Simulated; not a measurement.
# ThSe, PBEsol with spin-orbit coupling: a self-consistent calculation at fixed positions

Program: an electronic-structure code (development build), plane waves with its own PAW datasets. The cell matches entry 1536157 of the Crystallography Open Database, at 1.006 times its volume per atom.

## Input

Lengths are in Å, energies in eV and positions fractional. Keys for the starting density, mixing and convergence are left out.

```yaml
crystal:
  lattice:
    - [0.0, 2.937023, 2.937023]
    - [2.937023, 0.0, 2.937023]
    - [2.937023, 2.937023, 0.0]
  atoms:
    - { symbol: Th, position: [0.5, 0.5, 0.5] }
    - { symbol: Se, position: [0.0, 0.0, 0.0] }
kpoints:
  mp_grid: { grid: [5, 5, 5], shift: [0.0, 0.0, 0.0] }
magnetization:
  noncollinear: true
  spin_orbit: true
scf:
  occupations: { method: cold, width: 0.0283 }
hamiltonian:
  pseudopotentials: { kind: paw_fr }
  xc: pbesol
basis:
  ecutwfc: 420
```

## Result

- Free energy: -18555.2558 eV per cell, -9277.6279 eV per atom (its zero depends on the PAW datasets)
- Energy extrapolated to zero smearing: -18555.2554 eV per cell
- Valence electrons: 28
- k-points at the start of the run: 10
- Spin: spinor wavefunctions, with every site's spin moment under 0.01 μB

Electrons near each atom are the smooth valence density's integral over a sphere (radii in Å: Th 1.40, Se 1.40). The spheres may overlap, only waves up to 11 Å⁻¹ are summed, and the values aren't ionic charges.

| Atom | Electrons |
|---|---|
| Th 1 | 8.64 |
| Se 2 | 15.33 |

Long-wave Fourier components of the smooth valence density, as its integral over the cell times exp(-iG·r), in electrons:

| h k l | d, Å | Re | Im |
|---|---|---|---|
| 0 1 0 | 3.391 | 6.92 | 0.00 |
| 1 0 0 | 3.391 | 6.92 | 0.00 |
| 0 0 1 | 3.391 | 6.92 | 0.00 |
| 1 1 1 | 3.391 | 6.92 | 0.00 |
| 0 1 1 | 2.937 | 14.3 | 0.00 |
| 1 0 1 | 2.937 | 14.3 | 0.00 |
| 1 1 0 | 2.937 | 14.3 | 0.00 |
| 0 1 -1 | 2.077 | 9.37 | 0.00 |
| 1 0 -1 | 2.077 | 9.37 | 0.00 |
| 1 1 2 | 2.077 | 9.37 | 0.00 |
| 1 2 1 | 2.077 | 9.37 | 0.00 |
| 1 -1 0 | 2.077 | 9.37 | 0.00 |
| 2 1 1 | 2.077 | 9.37 | 0.00 |
| 0 2 1 | 1.771 | 6.33 | 0.00 |

A later search on this cell and these settings reached a state 1.4 meV per atom lower, so the state above isn't the ground state.
